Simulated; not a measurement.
# CrKP2S6, PBE: a self-consistent calculation at fixed positions

Program: an electronic-structure code (development build), plane waves with its own PAW datasets. The cell is a crystal's, with a point defect. It was generated, and needn't be a real material.

## Input

Lengths are in Å, energies in eV and positions fractional. Keys for the starting density, mixing and convergence are left out.

```yaml
crystal:
  lattice:
    - [4.336424, 4.971974, 0.023799]
    - [4.327381, -4.96394, 0.177785]
    - [0.74295, 0.101142, -6.477827]
  atoms:
    - { symbol: Cr, position: [0.510621, 0.502701, 0.991436], spin: 3.0 }
    - { symbol: K, position: [0.089023, 0.901885, 0.497395] }
    - { symbol: P, position: [0.043738, 0.358799, 0.926165] }
    - { symbol: P, position: [0.642016, 0.963955, 0.081305] }
    - { symbol: S, position: [0.824171, 0.486098, 0.754267] }
    - { symbol: S, position: [0.531834, 0.183195, 0.229677] }
    - { symbol: S, position: [0.510478, 0.851535, 0.816086] }
    - { symbol: S, position: [0.139917, 0.485965, 0.187149] }
    - { symbol: S, position: [0.323153, 0.366402, 0.710978] }
    - { symbol: S, position: [0.988772, 0.019398, 0.993801] }
kpoints:
  mp_grid: { grid: [3, 3, 3], shift: [0.5, 0.5, 0.0] }
magnetization:
  spin_polarized: true
scf:
  occupations: { method: fermi_dirac }
hamiltonian:
  pseudopotentials: { kind: paw }
  xc: pbe
total_charge: 2
basis:
  ecutwfc: 420
```

## Result

- Free energy: -11848.9784 eV per cell, -1184.8978 eV per atom (its zero depends on the PAW datasets)
- Energy extrapolated to zero smearing: -11848.8714 eV per cell
- Valence electrons: 67
- k-points at the start of the run: 14
- Spin: collinear
- Total spin moment of the cell: about 2.4 μB

Electrons near each atom are the smooth valence density's integral over a sphere (radii in Å: Cr 1.40, K 1.40, P 1.39, S 1.32). The spheres may overlap, only waves up to 11 Å⁻¹ are summed, and the values aren't ionic charges. The spin moments are the program's own, from other spheres that don't overlap.

| Atom | Electrons | Spin moment, μB |
|---|---|---|
| Cr 1 | 12.85 | 2.71 |
| K 2 | 7.76 | 0.00 |
| P 3 | 4.96 | 0.02 |
| P 4 | 4.86 | 0.02 |
| S 5 | 5.18 | -0.08 |
| S 6 | 5.35 | -0.03 |
| S 7 | 5.16 | -0.07 |
| S 8 | 5.27 | -0.07 |
| S 9 | 5.11 | -0.16 |
| S 10 | 5.16 | -0.03 |

Long-wave Fourier components of the smooth valence density, as its integral over the cell times exp(-iG·r), in electrons:

| h k l | d, Å | Re | Im |
|---|---|---|---|
| 0 1 0 | 6.519 | -8.24 | -3.32 |
| 1 0 0 | 6.510 | -6.35 | -3.44 |
| 0 0 1 | 6.491 | 20.2 | 5.47 |
| 1 -1 0 | 4.966 | 10.2 | 0.91 |
| 1 0 1 | 4.816 | -14.0 | 5.42 |
| 0 1 1 | 4.715 | -14.2 | -9.65 |
| 0 1 -1 | 4.493 | -9.15 | 1.16 |
| 1 0 -1 | 4.405 | -11.4 | 6.12 |
| 1 1 0 | 4.315 | 7.70 | 3.13 |
| 1 -1 1 | 4.005 | 6.43 | 16.4 |
| 1 -1 -1 | 3.886 | 7.97 | 6.96 |
| 1 1 1 | 3.754 | 12.3 | -2.61 |
| 1 1 -1 | 3.452 | -5.60 | -0.94 |
| 0 2 0 | 3.260 | 18.3 | 11.2 |

This state isn't known to be the ground state.
